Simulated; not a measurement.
# La6Sb2O6, r2SCAN: a self-consistent calculation at fixed positions

Program: an electronic-structure code (development build), plane waves with its own PAW datasets. The cell is a slab in vacuum. It was generated, and needn't be a real material.

## Input

Lengths are in Å, energies in eV and positions fractional. Keys for the starting density, mixing and convergence are left out.

```yaml
crystal:
  lattice:
    - [4.100688, 0.0, 0.0]
    - [-2.559047, 7.150879, 0.0]
    - [0.0, 0.0, 19.427388]
  atoms:
    - { symbol: La, position: [0.824084, 0.694733, 0.338841] }
    - { symbol: La, position: [0.541047, 0.123337, 0.276228] }
    - { symbol: La, position: [0.665439, 0.331321, 0.08852] }
    - { symbol: La, position: [0.666514, 0.482232, 0.528176] }
    - { symbol: La, position: [0.415985, 0.955173, 0.471236] }
    - { symbol: La, position: [0.915891, 0.854516, 0.144824] }
    - { symbol: Sb, position: [0.227245, 0.49431, 0.207404] }
    - { symbol: Sb, position: [0.101664, 0.314156, 0.407894] }
    - { symbol: O, position: [0.38813, 0.855171, 0.354721] }
    - { symbol: O, position: [0.967454, 0.958254, 0.257786] }
    - { symbol: O, position: [0.527603, 0.029604, 0.143405] }
    - { symbol: O, position: [0.826619, 0.775601, 0.47274] }
    - { symbol: O, position: [0.168792, 0.300934, 0.025098] }
    - { symbol: O, position: [0.856087, 0.671902, 0.035953] }
kpoints:
  mp_grid: { grid: [5, 3, 1], shift: [0.0, 0.0, 0.0] }
magnetization:
  spin_polarized: false
scf:
  occupations: { method: fermi_dirac, width: 0.1053 }
  lower_state_search: "off"
hamiltonian:
  pseudopotentials: { kind: paw }
  xc: r2scan
basis:
  ecutwfc: 500
```

## Result

- Free energy: -54014.9273 eV per cell, -3858.2091 eV per atom (its zero depends on the PAW datasets)
- Energy extrapolated to zero smearing: -54014.7242 eV per cell
- Valence electrons: 132
- k-points at the start of the run: 8
- Spin: not polarised

Electrons near each atom are the smooth valence density's integral over a sphere (radii in Å: La 1.40, Sb 1.40, O 0.95). The spheres may overlap, only waves up to 11 Å⁻¹ are summed, and the values aren't ionic charges.

| Atom | Electrons |
|---|---|
| La 1 | 8.20 |
| La 2 | 8.18 |
| La 3 | 8.20 |
| La 4 | 8.17 |
| La 5 | 8.19 |
| La 6 | 8.22 |
| Sb 7 | 13.19 |
| Sb 8 | 13.20 |
| O 9 | 5.74 |
| O 10 | 5.74 |
| O 11 | 5.68 |
| O 12 | 5.68 |
| O 13 | 5.49 |
| O 14 | 5.39 |

Long-wave Fourier components of the smooth valence density, as its integral over the cell times exp(-iG·r), in electrons:

| h k l | d, Å | Re | Im |
|---|---|---|---|
| 0 0 1 | 19.427 | -15.3 | -74.7 |
| 0 0 2 | 9.714 | 8.16 | -1.94 |
| 0 1 0 | 7.151 | -3.64 | 0.31 |
| 0 1 1 | 6.711 | -1.74 | -11.0 |
| 0 1 -1 | 6.711 | -4.19 | -1.44 |
| 0 0 3 | 6.476 | -12.5 | -17.2 |
| 0 1 2 | 5.759 | -11.8 | 2.53 |
| 0 1 -2 | 5.759 | -7.08 | -9.47 |
| 0 0 4 | 4.857 | 7.19 | 2.37 |
| 0 1 3 | 4.800 | -5.71 | -3.77 |
| 0 1 -3 | 4.800 | 4.34 | -2.37 |
| 0 1 4 | 4.018 | -2.26 | 2.36 |
| 0 1 -4 | 4.018 | -6.25 | 0.01 |
| 1 -1 0 | 4.009 | 4.95 | -1.16 |

This state isn't known to be the ground state.
